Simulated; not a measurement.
# B4Tm2, PBE +U: a self-consistent calculation at fixed positions

Program: an electronic-structure code (development build), plane waves with its own PAW datasets. The cell is a known structure type with other elements put in, at an estimated volume. It was generated, and needn't be a real material.

## Input

Lengths are in Å, energies in eV and positions fractional. Keys for the starting density, mixing and convergence are left out.

```yaml
crystal:
  lattice:
    - [0.0, 3.481863, 0.0]
    - [3.481863, 0.0, 0.0]
    - [1.740931, 1.740931, -5.797519]
  atoms:
    - { symbol: B, position: [0.4167, 0.4167, 0.1666] }
    - { symbol: B, position: [0.1667, 0.6667, 0.6666] }
    - { symbol: B, position: [0.3333, 0.8333, 0.3334] }
    - { symbol: B, position: [0.5833, 0.5833, 0.8334] }
    - { symbol: Tm, position: [0.0, 0.0, 0.0] }
    - { symbol: Tm, position: [0.75, 0.25, 0.5] }
kpoints:
  mp_grid: { grid: [5, 5, 3], shift: [0.5, 0.5, 0.0] }
magnetization:
  spin_polarized: false
scf:
  occupations: { method: methfessel_paxton, width: 0.0797 }
hamiltonian:
  pseudopotentials: { kind: paw }
  xc: pbe
  hubbard:
    projectors: all-electron-ortho-atomic
    sites: [{ species: Tm, l: f, u_eff: 2.53 }]
basis:
  ecutwfc: 420
```

## Result

- Free energy: -26444.7227 eV per cell, -4407.4538 eV per atom (its zero depends on the PAW datasets)
- Energy extrapolated to zero smearing: -26444.7209 eV per cell
- Valence electrons: 58
- k-points at the start of the run: 24
- Spin: not polarised

Electrons near each atom are the smooth valence density's integral over a sphere (radii in Å: B 1.15, Tm 1.40). The spheres may overlap, only waves up to 11 Å⁻¹ are summed, and the values aren't ionic charges.

| Atom | Electrons |
|---|---|
| B 1 | 2.82 |
| B 2 | 2.82 |
| B 3 | 2.82 |
| B 4 | 2.82 |
| Tm 5 | 21.12 |
| Tm 6 | 21.12 |

Eigenvalues of the Hubbard occupation matrices (for one spin):

- Tm 5 4f: 0.33 0.97 0.99 0.99 0.99 0.99 0.99
- Tm 6 4f: 0.33 0.97 0.99 0.99 0.99 0.99 0.99

Long-wave Fourier components of the smooth valence density, as its integral over the cell times exp(-iG·r), in electrons:

| h k l | d, Å | Re | Im |
|---|---|---|---|
| 0 1 0 | 3.335 | 13.9 | -13.9 |
| 0 1 1 | 3.335 | 13.9 | 13.9 |
| 1 0 0 | 3.335 | 13.9 | 13.9 |
| 1 0 1 | 3.335 | 13.9 | -13.9 |
| 0 0 2 | 2.899 | 28.2 | 0.00 |
| 0 1 2 | 2.587 | 14.3 | -14.3 |
| 0 1 -1 | 2.587 | 14.3 | 14.3 |
| 1 0 2 | 2.587 | 14.3 | 14.3 |
| 1 0 -1 | 2.587 | 14.3 | -14.3 |
| 1 -1 1 | 2.266 | 27.4 | 0.00 |
| 1 -1 -1 | 2.266 | 27.4 | 0.00 |
| 1 1 0 | 2.266 | 27.4 | 0.00 |
| 1 1 2 | 2.266 | 27.4 | 0.00 |
| 0 1 3 | 1.930 | 11.8 | 11.8 |

This state isn't known to be the ground state.
